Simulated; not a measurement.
# W2O4, r2SCAN: a self-consistent calculation at fixed positions

Program: an electronic-structure code (development build), plane waves with its own PAW datasets. The cell matches entry 5910153 of the Crystallography Open Database, at 1.008 times its volume per atom.

## Input

Lengths are in Å, energies in eV and positions fractional. Keys for the starting density, mixing and convergence are left out.

```yaml
crystal:
  lattice:
    - [4.87218461, 0.0, 0.0]
    - [0.0, 4.87218461, 0.0]
    - [0.0, 0.0, 2.77694473]
  atoms:
    - { symbol: W, position: [0.0, 0.0, 0.0] }
    - { symbol: W, position: [0.5, 0.5, 0.5] }
    - { symbol: O, position: [0.3, 0.3, 0.0] }
    - { symbol: O, position: [0.2, 0.8, 0.5] }
    - { symbol: O, position: [0.7, 0.7, 0.0] }
    - { symbol: O, position: [0.8, 0.2, 0.5] }
kpoints:
  mp_grid: { grid: [4, 4, 6], shift: [0.5, 0.5, 0.0] }
magnetization:
  spin_polarized: false
scf:
  occupations: { method: gaussian, width: 0.173 }
  lower_state_search: "off"
hamiltonian:
  pseudopotentials: { kind: paw }
  xc: r2scan
basis:
  ecutwfc: 500
```

## Result

- Free energy: -23069.6781 eV per cell, -3844.9464 eV per atom (its zero depends on the PAW datasets)
- Energy extrapolated to zero smearing: -23069.6623 eV per cell
- Valence electrons: 52
- k-points at the start of the run: 12
- Spin: not polarised

Electrons near each atom are the smooth valence density's integral over a sphere (radii in Å: W 1.40, O 0.95). The spheres may overlap, only waves up to 11 Å⁻¹ are summed, and the values aren't ionic charges.

| Atom | Electrons |
|---|---|
| W 1 | 13.23 |
| W 2 | 13.23 |
| O 3 | 5.89 |
| O 4 | 5.89 |
| O 5 | 5.89 |
| O 6 | 5.89 |

Long-wave Fourier components of the smooth valence density, as its integral over the cell times exp(-iG·r), in electrons:

| h k l | d, Å | Re | Im |
|---|---|---|---|
| 1 1 0 | 3.445 | 18.4 | 0.00 |
| 1 -1 0 | 3.445 | 18.4 | 0.00 |
| 0 2 0 | 2.436 | -1.08 | 0.00 |
| 2 0 0 | 2.436 | -1.08 | 0.00 |
| 0 1 1 | 2.413 | 6.27 | 0.00 |
| 0 1 -1 | 2.413 | 6.27 | 0.00 |
| 1 0 1 | 2.413 | 6.27 | 0.00 |
| 1 0 -1 | 2.413 | 6.27 | 0.00 |
| 1 2 0 | 2.179 | 7.74 | 0.00 |
| 1 -2 0 | 2.179 | -7.74 | 0.00 |
| 2 1 0 | 2.179 | 7.74 | 0.00 |
| 2 -1 0 | 2.179 | -7.74 | 0.00 |
| 1 1 1 | 2.162 | -12.1 | 0.00 |
| 1 1 -1 | 2.162 | -12.1 | 0.00 |

This state isn't known to be the ground state.
